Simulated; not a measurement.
# In2CrTe4, PBEsol +U: a self-consistent calculation at fixed positions

Program: an electronic-structure code (development build), plane waves with its own PAW datasets. The cell is a known structure type with other elements put in, at an estimated volume. It was generated, and needn't be a real material.

## Input

Lengths are in Å, energies in eV and positions fractional. Keys for the starting density, mixing and convergence are left out.

```yaml
crystal:
  lattice:
    - [0.0, 6.045918, 0.0]
    - [6.045918, 0.0, 0.0]
    - [3.022959, 3.022959, -6.043942]
  atoms:
    - { symbol: In, position: [0.5, 0.5, 0.0] }
    - { symbol: In, position: [0.75, 0.25, 0.5] }
    - { symbol: Cr, position: [0.0, 0.0, 0.0], spin: 3.0 }
    - { symbol: Te, position: [0.375, 0.375, 0.75] }
    - { symbol: Te, position: [0.625, 0.125, 0.25] }
    - { symbol: Te, position: [0.875, 0.875, 0.75] }
    - { symbol: Te, position: [0.125, 0.625, 0.25] }
kpoints:
  mp_grid: { grid: [4, 4, 3], shift: [0.0, 0.0, 0.5] }
magnetization:
  spin_polarized: true
scf:
  occupations: { method: cold, width: 0.1271 }
hamiltonian:
  pseudopotentials: { kind: paw }
  xc: pbesol
  hubbard:
    sites: [{ species: Cr, l: d, u: 4.84, j: 0.63 }]
    projectors: all-electron-ortho-atomic
basis:
  ecutwfc: 420
```

## Result

- Free energy: -42003.8068 eV per cell, -6000.5438 eV per atom (its zero depends on the PAW datasets)
- Energy extrapolated to zero smearing: -42003.8053 eV per cell
- Valence electrons: 104
- k-points at the start of the run: 26
- Spin: collinear
- Total spin moment of the cell: about 4.0 μB

Electrons near each atom are the smooth valence density's integral over a sphere (radii in Å: In 1.40, Cr 1.40, Te 1.40). The spheres may overlap, only waves up to 11 Å⁻¹ are summed, and the values aren't ionic charges. The spin moments are the program's own, from other spheres that don't overlap.

| Atom | Electrons | Spin moment, μB |
|---|---|---|
| In 1 | 11.74 | 0.01 |
| In 2 | 11.75 | 0.01 |
| Cr 3 | 13.22 | 3.83 |
| Te 4 | 14.28 | -0.09 |
| Te 5 | 14.28 | -0.09 |
| Te 6 | 14.28 | -0.09 |
| Te 7 | 14.28 | -0.09 |

Eigenvalues of the Hubbard occupation matrices (spin up; spin down):

- Cr 3 3d: 0.88 0.92 0.93 0.98 0.98; 0.02 0.03 0.07 0.07 0.07

Long-wave Fourier components of the smooth valence density, as its integral over the cell times exp(-iG·r), in electrons:

| h k l | d, Å | Re | Im |
|---|---|---|---|
| 0 0 1 | 6.044 | 12.4 | 0.00 |
| 0 1 0 | 5.407 | 1.51 | -10.6 |
| 0 1 1 | 5.407 | 1.51 | 10.6 |
| 1 0 0 | 5.407 | 1.51 | 10.6 |
| 1 0 1 | 5.407 | 1.50 | -10.6 |
| 1 1 1 | 4.275 | 11.1 | 0.00 |
| 1 -1 0 | 4.275 | 11.1 | 0.00 |
| 1 1 0 | 3.490 | 27.3 | 42.4 |
| 1 1 2 | 3.490 | 27.3 | -42.4 |
| 1 -1 1 | 3.490 | 27.3 | 42.4 |
| 1 -1 -1 | 3.490 | 27.3 | -42.4 |
| 0 1 2 | 3.353 | 1.87 | -8.12 |
| 0 1 -1 | 3.353 | 1.87 | 8.11 |
| 1 0 2 | 3.353 | 1.87 | 8.11 |

This state isn't known to be the ground state.
